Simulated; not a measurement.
# O2Pa2Br6, a composed functional: a self-consistent calculation at fixed positions

Program: an electronic-structure code (development build), plane waves with its own PAW datasets. The cell is strained, with displaced atoms. It was generated, and needn't be a real material.

## Input

Lengths are in Å, energies in eV and positions fractional. Keys for the starting density, mixing and convergence are left out.

```yaml
crystal:
  lattice:
    - [0.008514, 3.83101, 0.001066]
    - [8.298986, -1.896909, 0.007061]
    - [3.672145, 0.005887, -8.480332]
  atoms:
    - { symbol: O, position: [0.754246, 0.477766, 0.571978] }
    - { symbol: O, position: [0.255795, 0.528721, 0.426011] }
    - { symbol: Pa, position: [0.211623, 0.391113, 0.681342] }
    - { symbol: Pa, position: [0.806444, 0.606434, 0.313515] }
    - { symbol: Br, position: [0.325246, 0.657849, 0.752605] }
    - { symbol: Br, position: [0.664547, 0.334462, 0.248741] }
    - { symbol: Br, position: [0.627293, 0.234333, 0.936135] }
    - { symbol: Br, position: [0.374678, 0.753959, 0.071915] }
    - { symbol: Br, position: [0.024916, 0.105034, 0.654244] }
    - { symbol: Br, position: [0.933333, 0.908337, 0.349055] }
kpoints:
  mp_grid: { grid: [5, 3, 2], shift: [0.5, 0.0, 0.5] }
magnetization:
  spin_polarized: false
scf:
  occupations: { method: gaussian, width: 0.0923 }
  lower_state_search: "off"
hamiltonian:
  pseudopotentials: { kind: paw }
  xc: { exchange: { rpw86: 0.59, b88: 0.41 }, correlation: lyp }
basis:
  ecutwfc: 420
```

## Result

- Free energy: -45423.4373 eV per cell, -4542.3437 eV per atom (its zero depends on the PAW datasets)
- Energy extrapolated to zero smearing: -45423.4373 eV per cell
- Valence electrons: 80
- k-points at the start of the run: 15
- Spin: not polarised

Electrons near each atom are the smooth valence density's integral over a sphere (radii in Å: O 0.95, Pa 1.40, Br 1.40). The spheres may overlap, only waves up to 11 Å⁻¹ are summed, and the values aren't ionic charges.

| Atom | Electrons |
|---|---|
| O 1 | 5.89 |
| O 2 | 5.90 |
| Pa 3 | 10.02 |
| Pa 4 | 9.96 |
| Br 5 | 6.17 |
| Br 6 | 6.17 |
| Br 7 | 6.12 |
| Br 8 | 6.16 |
| Br 9 | 6.21 |
| Br 10 | 6.11 |

Long-wave Fourier components of the smooth valence density, as its integral over the cell times exp(-iG·r), in electrons:

| h k l | d, Å | Re | Im |
|---|---|---|---|
| 0 0 1 | 8.484 | -15.0 | -0.43 |
| 0 1 0 | 7.622 | -23.8 | -0.44 |
| 0 1 1 | 7.285 | 24.9 | 0.07 |
| 0 1 -1 | 4.802 | -0.04 | 0.11 |
| 0 1 2 | 4.552 | -2.14 | 0.58 |
| 0 0 2 | 4.242 | -9.85 | -0.38 |
| 0 2 1 | 4.145 | -18.6 | -0.67 |
| 0 2 0 | 3.811 | 3.56 | -1.30 |
| 1 0 0 | 3.719 | 1.88 | 0.67 |
| 1 -1 0 | 3.712 | 0.73 | 1.22 |
| 0 2 2 | 3.643 | 6.92 | 0.96 |
| 1 0 1 | 3.534 | 1.97 | -0.13 |
| 1 -1 -1 | 3.529 | 2.76 | -0.80 |
| 1 0 -1 | 3.292 | -19.9 | -0.37 |

This state isn't known to be the ground state.
